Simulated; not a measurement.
# Ca3GeO, a composed functional: a self-consistent calculation at fixed positions

Program: an electronic-structure code (development build), plane waves with its own PAW datasets. The cell is a slab in vacuum. It was generated, and needn't be a real material.

## Input

Lengths are in Å, energies in eV and positions fractional. Keys for the starting density, mixing and convergence are left out.

```yaml
crystal:
  lattice:
    - [4.836989, 0.0, 0.0]
    - [0.054578, -4.752347, 0.0]
    - [0.0, 0.0, 15.124553]
  atoms:
    - { symbol: Ca, position: [0.525663, 0.983969, 0.221175] }
    - { symbol: Ca, position: [0.081823, 0.966591, 0.070123] }
    - { symbol: Ca, position: [0.978583, 0.460959, 0.209529] }
    - { symbol: Ge, position: [0.457073, 0.468104, 0.074541] }
    - { symbol: O, position: [0.983463, 0.972955, 0.248891] }
kpoints:
  mp_grid: { grid: [4, 4, 1], shift: [0.5, 0.0, 0.0] }
magnetization:
  spin_polarized: false
scf:
  occupations: { method: fermi_dirac }
  lower_state_search: "off"
hamiltonian:
  pseudopotentials: { kind: paw }
  xc: { exchange: { rpbe: 0.52, rpw86: 0.48 }, correlation: pbe }
basis:
  ecutwfc: 420
```

## Result

- Free energy: -10371.2687 eV per cell, -2074.2537 eV per atom (its zero depends on the PAW datasets)
- Energy extrapolated to zero smearing: -10371.2643 eV per cell
- Valence electrons: 50
- k-points at the start of the run: 8
- Spin: not polarised

Electrons near each atom are the smooth valence density's integral over a sphere (radii in Å: Ca 1.40, Ge 1.40, O 0.95). The spheres may overlap, only waves up to 11 Å⁻¹ are summed, and the values aren't ionic charges.

| Atom | Electrons |
|---|---|
| Ca 1 | 8.53 |
| Ca 2 | 8.43 |
| Ca 3 | 8.53 |
| Ge 4 | 12.81 |
| O 5 | 5.58 |

Long-wave Fourier components of the smooth valence density, as its integral over the cell times exp(-iG·r), in electrons:

| h k l | d, Å | Re | Im |
|---|---|---|---|
| 0 0 1 | 15.125 | 25.4 | -35.2 |
| 0 0 2 | 7.562 | -8.40 | -25.1 |
| 0 0 3 | 5.042 | -5.82 | -1.81 |
| 1 0 0 | 4.837 | 0.42 | -4.11 |
| 0 1 0 | 4.752 | 1.08 | -0.99 |
| 1 0 1 | 4.607 | -4.34 | -8.61 |
| 1 0 -1 | 4.607 | -3.71 | -2.62 |
| 0 1 1 | 4.534 | -4.97 | -4.62 |
| 0 1 -1 | 4.534 | -4.00 | 2.47 |
| 1 0 2 | 4.075 | -11.8 | -3.04 |
| 1 0 -2 | 4.075 | -3.33 | -9.59 |
| 0 1 2 | 4.024 | -9.45 | 4.03 |
| 0 1 -2 | 4.024 | -6.85 | -5.06 |
| 0 0 4 | 3.781 | 8.98 | -6.68 |

This state isn't known to be the ground state.
